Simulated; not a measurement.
# Ni4Si2O8, PBE: a self-consistent calculation at fixed positions

Program: an electronic-structure code (development build), plane waves with its own PAW datasets. The cell matches entry 9005829 of the Crystallography Open Database, at 0.982 times its volume per atom.

## Input

Lengths are in Å, energies in eV and positions fractional. Keys for the starting density, mixing and convergence are left out.

```yaml
crystal:
  lattice:
    - [0.0, 4.01918712, 4.01918712]
    - [4.01918712, 0.0, 4.01918712]
    - [4.01918712, 4.01918712, 0.0]
  atoms:
    - { symbol: Ni, position: [0.625, 0.625, 0.625] }
    - { symbol: Ni, position: [0.125, 0.625, 0.625] }
    - { symbol: Ni, position: [0.625, 0.625, 0.125] }
    - { symbol: Ni, position: [0.625, 0.125, 0.625] }
    - { symbol: Si, position: [0.0, 0.0, 0.0] }
    - { symbol: Si, position: [0.25, 0.25, 0.25] }
    - { symbol: O, position: [0.368, 0.368, 0.368] }
    - { symbol: O, position: [0.354, 0.882, 0.882] }
    - { symbol: O, position: [0.368, 0.368, 0.896] }
    - { symbol: O, position: [0.882, 0.354, 0.882] }
    - { symbol: O, position: [0.896, 0.368, 0.368] }
    - { symbol: O, position: [0.882, 0.882, 0.882] }
    - { symbol: O, position: [0.368, 0.896, 0.368] }
    - { symbol: O, position: [0.882, 0.882, 0.354] }
kpoints:
  mp_grid: { grid: [4, 4, 4], shift: [0.0, 0.0, 0.0] }
magnetization:
  spin_polarized: true
scf:
  occupations: { method: cold, width: 0.0665 }
hamiltonian:
  pseudopotentials: { kind: paw }
  xc: pbe
basis:
  ecutwfc: 420
```

## Result

- Free energy: -29171.0412 eV per cell, -2083.6458 eV per atom (its zero depends on the PAW datasets)
- Energy extrapolated to zero smearing: -29171.0412 eV per cell
- Valence electrons: 128
- k-points at the start of the run: 36 (the crystal's symmetry wasn't imposed)
- Spin: collinear
- Total spin moment of the cell: about 8.0 μB

Electrons near each atom are the smooth valence density's integral over a sphere (radii in Å: Ni 1.38, Si 1.40, O 0.95). The spheres may overlap, only waves up to 11 Å⁻¹ are summed, and the values aren't ionic charges. The spin moments are the program's own, from other spheres that don't overlap.

| Atom | Electrons | Spin moment, μB |
|---|---|---|
| Ni 1 | 17.69 | 1.57 |
| Ni 2 | 17.69 | 1.57 |
| Ni 3 | 17.69 | 1.57 |
| Ni 4 | 17.69 | 1.57 |
| Si 5 | 6.94 | 0.01 |
| Si 6 | 6.94 | 0.01 |
| O 7 | 5.86 | 0.16 |
| O 8 | 5.86 | 0.16 |
| O 9 | 5.86 | 0.16 |
| O 10 | 5.86 | 0.16 |
| O 11 | 5.86 | 0.16 |
| O 12 | 5.86 | 0.16 |
| O 13 | 5.86 | 0.16 |
| O 14 | 5.86 | 0.16 |

Long-wave Fourier components of the smooth valence density, as its integral over the cell times exp(-iG·r), in electrons:

| h k l | d, Å | Re | Im |
|---|---|---|---|
| 0 0 1 | 4.641 | -18.0 | 18.0 |
| 0 1 0 | 4.641 | -18.0 | 18.0 |
| 1 0 0 | 4.641 | -18.0 | 18.0 |
| 1 1 1 | 4.641 | -18.0 | -18.0 |
| 0 1 -1 | 2.842 | 1.78 | 0.00 |
| 1 0 -1 | 2.842 | 1.78 | 0.00 |
| 1 1 2 | 2.842 | 1.78 | 0.00 |
| 1 2 1 | 2.842 | 1.78 | 0.00 |
| 1 -1 0 | 2.842 | 1.78 | 0.00 |
| 2 1 1 | 2.842 | 1.78 | 0.00 |
| 0 1 2 | 2.424 | 17.9 | 17.9 |
| 0 2 1 | 2.424 | 17.9 | 17.9 |
| 1 0 2 | 2.424 | 17.9 | 17.9 |
| 1 1 -1 | 2.424 | 17.9 | -17.9 |

This state isn't known to be the ground state.
